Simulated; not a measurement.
# Th2S2O2, r2SCAN: a self-consistent calculation at fixed positions

Program: an electronic-structure code (development build), plane waves with its own PAW datasets. The cell is a known structure type with other elements put in, at an estimated volume. It was generated, and needn't be a real material.

## Input

Lengths are in Å, energies in eV and positions fractional. Keys for the starting density, mixing and convergence are left out.

```yaml
crystal:
  lattice:
    - [3.919221, 0.0, 0.0]
    - [0.0, 3.919221, 0.0]
    - [0.0, 0.0, 6.847907]
  atoms:
    - { symbol: Th, position: [0.25, 0.25, 0.18955] }
    - { symbol: Th, position: [0.75, 0.75, 0.81045] }
    - { symbol: S, position: [0.25, 0.25, 0.6367] }
    - { symbol: S, position: [0.75, 0.75, 0.3633] }
    - { symbol: O, position: [0.75, 0.25, 0.0] }
    - { symbol: O, position: [0.25, 0.75, 0.0] }
kpoints:
  mp_grid: { grid: [5, 5, 3], shift: [0.0, 0.0, 0.5] }
magnetization:
  spin_polarized: false
scf:
  occupations: { method: fermi_dirac }
  lower_state_search: "off"
hamiltonian:
  pseudopotentials: { kind: paw }
  xc: r2scan
basis:
  ecutwfc: 500
```

## Result

- Free energy: -29452.6746 eV per cell, -4908.7791 eV per atom (its zero depends on the PAW datasets)
- Energy extrapolated to zero smearing: -29452.6745 eV per cell
- Valence electrons: 48
- k-points at the start of the run: 12
- Spin: not polarised

Electrons near each atom are the smooth valence density's integral over a sphere (radii in Å: Th 1.40, S 1.32, O 0.95). The spheres may overlap, only waves up to 11 Å⁻¹ are summed, and the values aren't ionic charges.

| Atom | Electrons |
|---|---|
| Th 1 | 8.56 |
| Th 2 | 8.56 |
| S 3 | 5.44 |
| S 4 | 5.44 |
| O 5 | 5.84 |
| O 6 | 5.84 |

Long-wave Fourier components of the smooth valence density, as its integral over the cell times exp(-iG·r), in electrons:

| h k l | d, Å | Re | Im |
|---|---|---|---|
| 0 0 1 | 6.848 | 11.5 | 0.00 |
| 0 0 2 | 3.424 | 1.71 | 0.00 |
| 0 1 1 | 3.401 | -3.92 | 0.00 |
| 0 1 -1 | 3.401 | 3.92 | 0.00 |
| 1 0 1 | 3.401 | -3.92 | 0.00 |
| 1 0 -1 | 3.401 | 3.92 | 0.00 |
| 1 1 0 | 2.771 | -2.48 | 0.00 |
| 1 -1 0 | 2.771 | 2.48 | 0.00 |
| 0 1 2 | 2.579 | -7.65 | 0.00 |
| 0 1 -2 | 2.579 | 7.65 | 0.00 |
| 1 0 2 | 2.579 | -7.65 | 0.00 |
| 1 0 -2 | 2.579 | 7.65 | 0.00 |
| 1 1 1 | 2.569 | 8.66 | 0.00 |
| 1 1 -1 | 2.569 | 8.66 | 0.00 |

This state isn't known to be the ground state.
